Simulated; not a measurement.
# RbZn4P3, PBE: a self-consistent calculation at fixed positions

Program: an electronic-structure code (development build), plane waves with its own PAW datasets. The cell is strained, with displaced atoms. It was generated, and needn't be a real material.

## Input

Lengths are in Å, energies in eV and positions fractional. Keys for the starting density, mixing and convergence are left out.

```yaml
crystal:
  lattice:
    - [4.160098, 0.002518, 0.019409]
    - [0.002518, 4.168608, 0.01509]
    - [0.048143, 0.03743, 10.194872]
  atoms:
    - { symbol: Rb, position: [0.036006, 0.020856, 0.509495] }
    - { symbol: Zn, position: [0.059239, 0.522708, 0.152579] }
    - { symbol: Zn, position: [0.479051, 0.964043, 0.163974] }
    - { symbol: Zn, position: [0.998327, 0.492116, 0.837208] }
    - { symbol: Zn, position: [0.517473, 0.982937, 0.867637] }
    - { symbol: P, position: [0.548689, 0.470205, 0.28042] }
    - { symbol: P, position: [0.509505, 0.530972, 0.697132] }
    - { symbol: P, position: [0.978837, 0.02608, 0.030616] }
kpoints:
  mp_grid: { grid: [4, 4, 2], shift: [0.5, 0.5, 0.5] }
magnetization:
  spin_polarized: false
scf:
  occupations: { method: fermi_dirac }
  lower_state_search: "off"
hamiltonian:
  pseudopotentials: { kind: paw }
  xc: pbe
basis:
  ecutwfc: 420
```

## Result

- Free energy: -18812.2931 eV per cell, -2351.5366 eV per atom (its zero depends on the PAW datasets)
- Energy extrapolated to zero smearing: -18812.2925 eV per cell
- Valence electrons: 72
- k-points at the start of the run: 16
- Spin: not polarised

Electrons near each atom are the smooth valence density's integral over a sphere (radii in Å: Rb 1.40, Zn 1.40, P 1.39). The spheres may overlap, only waves up to 11 Å⁻¹ are summed, and the values aren't ionic charges.

| Atom | Electrons |
|---|---|
| Rb 1 | 7.46 |
| Zn 2 | 11.41 |
| Zn 3 | 11.41 |
| Zn 4 | 11.09 |
| Zn 5 | 11.07 |
| P 6 | 4.50 |
| P 7 | 4.33 |
| P 8 | 4.57 |

Long-wave Fourier components of the smooth valence density, as its integral over the cell times exp(-iG·r), in electrons:

| h k l | d, Å | Re | Im |
|---|---|---|---|
| 0 0 1 | 10.194 | 20.2 | -1.52 |
| 0 0 2 | 5.097 | -10.5 | -2.35 |
| 0 1 0 | 4.168 | 2.43 | 2.91 |
| 1 0 0 | 4.160 | 2.04 | -3.44 |
| 0 1 1 | 3.868 | 0.99 | 1.11 |
| 1 0 1 | 3.864 | -6.26 | 1.25 |
| 0 1 -1 | 3.849 | -2.02 | 3.86 |
| 1 0 -1 | 3.839 | 1.58 | -2.25 |
| 0 0 3 | 3.398 | -33.3 | 3.46 |
| 0 1 2 | 3.238 | 14.6 | -1.43 |
| 1 0 2 | 3.238 | 2.78 | -1.64 |
| 0 1 -2 | 3.215 | 9.43 | -2.76 |
| 1 0 -2 | 3.208 | 13.0 | 1.73 |
| 1 1 0 | 2.946 | -22.7 | -1.41 |

This state isn't known to be the ground state.
